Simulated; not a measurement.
# Zr3Cd2Si2Ru2Nd, a composed functional: a self-consistent calculation at fixed positions

Program: an electronic-structure code (development build), plane waves with its own PAW datasets. The cell is a stack of two films. It was generated, and needn't be a real material.

## Input

Lengths are in Å, energies in eV and positions fractional. Keys for the starting density, mixing and convergence are left out.

```yaml
crystal:
  lattice:
    - [6.800115, 0.053082, 0.022707]
    - [-0.04266, -5.412485, 0.012603]
    - [0.033161, -0.022901, 9.77982]
  atoms:
    - { symbol: Zr, position: [0.528837, 0.620323, 0.538196] }
    - { symbol: Cd, position: [0.529533, 0.155932, 0.178244] }
    - { symbol: Zr, position: [0.078328, 0.133749, 0.556442] }
    - { symbol: Cd, position: [0.495341, 0.15078, 0.530298] }
    - { symbol: Zr, position: [0.080252, 0.645758, 0.551876] }
    - { symbol: Si, position: [0.424132, 0.816831, 0.791994] }
    - { symbol: Si, position: [0.4435, 0.436375, 0.889019] }
    - { symbol: Ru, position: [0.709523, 0.0798, 0.868527], spin: 2.0 }
    - { symbol: Ru, position: [0.215729, 0.118277, 0.857401], spin: 2.0 }
    - { symbol: Nd, position: [0.976165, 0.650296, 0.846774], spin: 3.0 }
kpoints:
  mp_grid: { grid: [3, 4, 2], shift: [0.5, 0.5, 0.5] }
magnetization:
  spin_polarized: true
scf:
  occupations: { method: fermi_dirac, width: 0.0733 }
hamiltonian:
  pseudopotentials: { kind: paw }
  xc:
    exchange: { pbe: { weight: 1.0, kappa: 0.524, mu: 0.1257 } }
    correlation: pbe
basis:
  ecutwfc: 420
```

## Result

- Free energy: -48770.9264 eV per cell, -4877.0926 eV per atom (its zero depends on the PAW datasets)
- Energy extrapolated to zero smearing: -48770.7650 eV per cell
- Valence electrons: 130
- k-points at the start of the run: 12
- Spin: collinear
- Total spin moment of the cell: about 3.7 μB

Electrons near each atom are the smooth valence density's integral over a sphere (radii in Å: Zr 1.40, Cd 1.40, Si 1.40, Ru 1.40, Nd 1.40). The spheres may overlap, only waves up to 11 Å⁻¹ are summed, and the values aren't ionic charges. The spin moments are the program's own, from other spheres that don't overlap.

| Atom | Electrons | Spin moment, μB |
|---|---|---|
| Zr 1 | 9.93 | 0.04 |
| Cd 2 | 18.50 | 0.00 |
| Zr 3 | 10.02 | 0.00 |
| Cd 4 | 18.88 | 0.00 |
| Zr 5 | 10.17 | 0.24 |
| Si 6 | 3.62 | 0.01 |
| Si 7 | 3.31 | 0.01 |
| Ru 8 | 14.75 | -0.46 |
| Ru 9 | 15.11 | -0.07 |
| Nd 10 | 11.55 | 3.39 |

Long-wave Fourier components of the smooth valence density, as its integral over the cell times exp(-iG·r), in electrons:

| h k l | d, Å | Re | Im |
|---|---|---|---|
| 0 0 1 | 9.780 | -11.3 | 35.8 |
| 1 0 0 | 6.799 | -23.1 | -6.07 |
| 1 0 1 | 5.601 | 12.9 | 29.4 |
| 1 0 -1 | 5.565 | -0.89 | -10.7 |
| 0 1 0 | 5.412 | 28.1 | -27.5 |
| 0 0 2 | 4.890 | 17.5 | 3.89 |
| 0 1 1 | 4.745 | 1.09 | -1.37 |
| 0 1 -1 | 4.726 | 17.2 | -7.01 |
| 1 -1 0 | 4.267 | -15.6 | -26.0 |
| 1 1 0 | 4.202 | -18.5 | 28.4 |
| 1 0 2 | 3.983 | -5.70 | 12.7 |
| 1 0 -2 | 3.957 | -1.35 | -22.6 |
| 1 -1 1 | 3.912 | -7.24 | 10.0 |
| 1 -1 -1 | 3.910 | 1.29 | -6.22 |

This state isn't known to be the ground state. An open f shell has many self-consistent states, and a run often ends in a higher one.
